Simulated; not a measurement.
# SmV2Ge2, PBEsol with spin-orbit coupling: a self-consistent calculation at fixed positions

Program: an electronic-structure code (development build), plane waves with its own PAW datasets. The cell is a known structure type with other elements put in, at an estimated volume. It was generated, and needn't be a real material.

## Input

Lengths are in Å, energies in eV and positions fractional. Keys for the starting density, mixing and convergence are left out.

```yaml
crystal:
  lattice:
    - [0.0, 4.226076, 0.0]
    - [4.226076, 0.0, 0.0]
    - [2.113038, 2.113038, -4.962498]
  atoms:
    - { symbol: Sm, position: [0.0, 0.0, 0.0], spin: 5, spin_axis: [0.36477, 0.36477, -0.85667] }
    - { symbol: V, position: [0.75, 0.25, 0.5], spin: 2, spin_axis: [0.36477, 0.36477, -0.85667] }
    - { symbol: V, position: [0.25, 0.75, 0.5], spin: 2, spin_axis: [0.36477, 0.36477, -0.85667] }
    - { symbol: Ge, position: [0.366, 0.366, 0.268] }
    - { symbol: Ge, position: [0.634, 0.634, 0.732] }
kpoints:
  mp_grid: { grid: [5, 5, 4], shift: [0.5, 0.5, 0.0] }
magnetization:
  noncollinear: true
  spin_orbit: true
scf:
  occupations: { method: gaussian, width: 0.0113 }
hamiltonian:
  pseudopotentials: { kind: paw_fr }
  xc: pbesol
basis:
  ecutwfc: 420
```

## Result

- Free energy: -22432.3377 eV per cell, -4486.4675 eV per atom (its zero depends on the PAW datasets)
- Energy extrapolated to zero smearing: -22432.3371 eV per cell
- Valence electrons: 70
- k-points at the start of the run: 33
- Spin: spinor wavefunctions
- Total spin moment of the cell: about (-2.9, -2.9, 4.0) μB

Electrons near each atom are the smooth valence density's integral over a sphere (radii in Å: Sm 1.40, V 1.40, Ge 1.40). The spheres may overlap, only waves up to 11 Å⁻¹ are summed, and the values aren't ionic charges. The spin moments are the program's own, under a smooth weight round each atom that overlaps its neighbours', so an atom can show some of a neighbour's spin and they needn't add up to the total.

| Atom | Electrons | Spin moment (x, y, z), μB |
|---|---|---|
| Sm 1 | 13.74 | -2.57, -2.57, 3.64 |
| V 2 | 12.50 | -0.01, -0.01, 0.01 |
| V 3 | 12.50 | -0.01, -0.01, 0.01 |
| Ge 4 | 13.52 | 0.00, 0.00, -0.01 |
| Ge 5 | 13.52 | 0.00, 0.00, -0.01 |

Long-wave Fourier components of the smooth valence density, as its integral over the cell times exp(-iG·r), in electrons:

| h k l | d, Å | Re | Im |
|---|---|---|---|
| 0 0 1 | 4.963 | -12.1 | 0.00 |
| 0 1 0 | 3.888 | -3.93 | 0.00 |
| 0 1 1 | 3.888 | -3.93 | 0.00 |
| 1 0 0 | 3.888 | -3.93 | 0.00 |
| 1 0 1 | 3.888 | -3.93 | 0.00 |
| 1 1 1 | 2.988 | 11.4 | 0.00 |
| 1 -1 0 | 2.988 | 11.4 | 0.00 |
| 0 1 2 | 2.605 | 22.1 | 0.00 |
| 0 1 -1 | 2.605 | 22.1 | 0.00 |
| 1 0 2 | 2.605 | 22.1 | 0.00 |
| 1 0 -1 | 2.605 | 22.1 | 0.00 |
| 1 1 0 | 2.560 | 19.9 | 0.00 |
| 1 1 2 | 2.560 | 19.9 | 0.00 |
| 1 -1 1 | 2.560 | 19.9 | 0.00 |

This state isn't known to be the ground state. An open f shell has many self-consistent states, and a run often ends in a higher one.
